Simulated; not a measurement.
# Sb4O8, r2SCAN: a self-consistent calculation at fixed positions

Program: an electronic-structure code (development build), plane waves with its own PAW datasets. The cell is a slab in vacuum. It was generated, and needn't be a real material.

## Input

Lengths are in Å, energies in eV and positions fractional. Keys for the starting density, mixing and convergence are left out.

```yaml
crystal:
  lattice:
    - [5.146511, 0.0, 0.0]
    - [-1.348666, 6.1965, 0.0]
    - [0.0, 0.0, 16.114224]
  atoms:
    - { symbol: Sb, position: [0.97705, 0.378795, 0.118927] }
    - { symbol: Sb, position: [0.442702, 0.233082, 0.243557] }
    - { symbol: Sb, position: [0.227495, 0.938991, 0.062948] }
    - { symbol: Sb, position: [0.706602, 0.804459, 0.172735] }
    - { symbol: O, position: [0.660515, 0.335852, 0.040714] }
    - { symbol: O, position: [0.769993, 0.384702, 0.207262] }
    - { symbol: O, position: [0.280351, 0.418654, 0.182647] }
    - { symbol: O, position: [0.156069, 0.361968, 0.01578] }
    - { symbol: O, position: [0.951302, 0.054327, 0.120532] }
    - { symbol: O, position: [0.519038, 0.75085, 0.067511] }
    - { symbol: O, position: [0.019561, 0.685973, 0.113727] }
    - { symbol: O, position: [0.428618, 0.022444, 0.161563] }
kpoints:
  mp_grid: { grid: [4, 3, 1], shift: [0.5, 0.5, 0.0] }
magnetization:
  spin_polarized: false
scf:
  occupations: { method: fermi_dirac }
  lower_state_search: "off"
hamiltonian:
  pseudopotentials: { kind: paw }
  xc: r2scan
basis:
  ecutwfc: 500
```

## Result

- Free energy: -30533.4358 eV per cell, -2544.4530 eV per atom (its zero depends on the PAW datasets)
- Energy extrapolated to zero smearing: -30533.3472 eV per cell
- Valence electrons: 108
- k-points at the start of the run: 6
- Spin: not polarised

Electrons near each atom are the smooth valence density's integral over a sphere (radii in Å: Sb 1.40, O 0.95). The spheres may overlap, only waves up to 11 Å⁻¹ are summed, and the values aren't ionic charges.

| Atom | Electrons |
|---|---|
| Sb 1 | 14.62 |
| Sb 2 | 13.98 |
| Sb 3 | 13.64 |
| Sb 4 | 13.39 |
| O 5 | 5.43 |
| O 6 | 6.01 |
| O 7 | 5.95 |
| O 8 | 5.49 |
| O 9 | 5.93 |
| O 10 | 5.70 |
| O 11 | 5.95 |
| O 12 | 5.97 |

Long-wave Fourier components of the smooth valence density, as its integral over the cell times exp(-iG·r), in electrons:

| h k l | d, Å | Re | Im |
|---|---|---|---|
| 0 0 1 | 16.114 | 64.8 | -71.6 |
| 0 0 2 | 8.057 | -6.11 | -67.6 |
| 0 1 0 | 6.197 | 1.02 | -12.2 |
| 0 1 1 | 5.784 | -8.43 | -1.48 |
| 0 1 -1 | 5.784 | 11.5 | -0.21 |
| 0 0 3 | 5.371 | -26.8 | -21.7 |
| 1 0 0 | 5.029 | -1.08 | -3.32 |
| 0 1 2 | 4.912 | 4.88 | 6.26 |
| 0 1 -2 | 4.912 | -1.08 | 11.8 |
| 1 0 1 | 4.801 | 10.6 | 0.28 |
| 1 0 -1 | 4.801 | 5.64 | -10.3 |
| 1 -1 0 | 4.388 | -3.44 | -6.83 |
| 1 0 2 | 4.266 | 15.7 | -19.0 |
| 1 0 -2 | 4.266 | 12.1 | -0.25 |

This state isn't known to be the ground state.
